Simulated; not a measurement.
# H3CaNa, a composed functional: a self-consistent calculation at fixed positions

Program: an electronic-structure code (development build), plane waves with its own PAW datasets. The cell is a known structure type with other elements put in, then strained and with its atoms displaced. It was generated, and needn't be a real material.

## Input

Lengths are in Å, energies in eV and positions fractional. Keys for the starting density, mixing and convergence are left out.

```yaml
crystal:
  lattice:
    - [3.689042, 0.007102, 0.004285]
    - [0.007102, 3.810997, -0.02301]
    - [0.004285, -0.02301, 3.78568]
  atoms:
    - { symbol: H, position: [0.577363, 0.990659, 0.007774] }
    - { symbol: H, position: [0.988444, 0.523625, 0.000393] }
    - { symbol: H, position: [0.048296, 0.962296, 0.477704] }
    - { symbol: Ca, position: [0.553561, 0.494573, 0.471054] }
    - { symbol: Na, position: [0.945338, 0.990829, 0.045253] }
kpoints:
  mp_grid: { grid: [5, 5, 5], shift: [0.0, 0.0, 0.5] }
magnetization:
  spin_polarized: false
scf:
  occupations: { method: fermi_dirac }
  lower_state_search: "off"
hamiltonian:
  pseudopotentials: { kind: paw }
  xc: { exchange: { slater: 0.41, rpw86: 0.59 }, correlation: lda }
basis:
  ecutwfc: 420
```

## Result

- Free energy: -3360.6233 eV per cell, -672.1247 eV per atom (its zero depends on the PAW datasets)
- Energy extrapolated to zero smearing: -3360.6233 eV per cell
- Valence electrons: 22
- k-points at the start of the run: 63
- Spin: not polarised

Electrons near each atom are the smooth valence density's integral over a sphere (radii in Å: H 0.66, Ca 1.40, Na 1.40). The spheres may overlap, only waves up to 11 Å⁻¹ are summed, and the values aren't ionic charges.

| Atom | Electrons |
|---|---|
| H 1 | 0.73 |
| H 2 | 0.69 |
| H 3 | 0.69 |
| Ca 4 | 8.40 |
| Na 5 | 9.23 |

Long-wave Fourier components of the smooth valence density, as its integral over the cell times exp(-iG·r), in electrons:

| h k l | d, Å | Re | Im |
|---|---|---|---|
| 0 1 0 | 3.811 | 1.58 | 0.61 |
| 0 0 1 | 3.785 | 1.44 | -3.41 |
| 1 0 0 | 3.689 | 1.61 | 4.76 |
| 0 1 -1 | 2.702 | 10.3 | 1.44 |
| 0 1 1 | 2.670 | 10.4 | -0.50 |
| 1 1 0 | 2.656 | 9.91 | 1.20 |
| 1 -1 0 | 2.646 | 9.96 | -0.27 |
| 1 0 1 | 2.645 | 10.6 | 0.13 |
| 1 0 -1 | 2.639 | 8.81 | 1.85 |
| 1 1 -1 | 2.181 | -0.97 | 5.76 |
| 1 -1 1 | 2.179 | 0.00 | 1.20 |
| 1 1 1 | 2.167 | -0.14 | 1.36 |
| 1 -1 -1 | 2.158 | -0.26 | 5.59 |
| 0 2 0 | 1.905 | 9.76 | 0.94 |

This state isn't known to be the ground state.
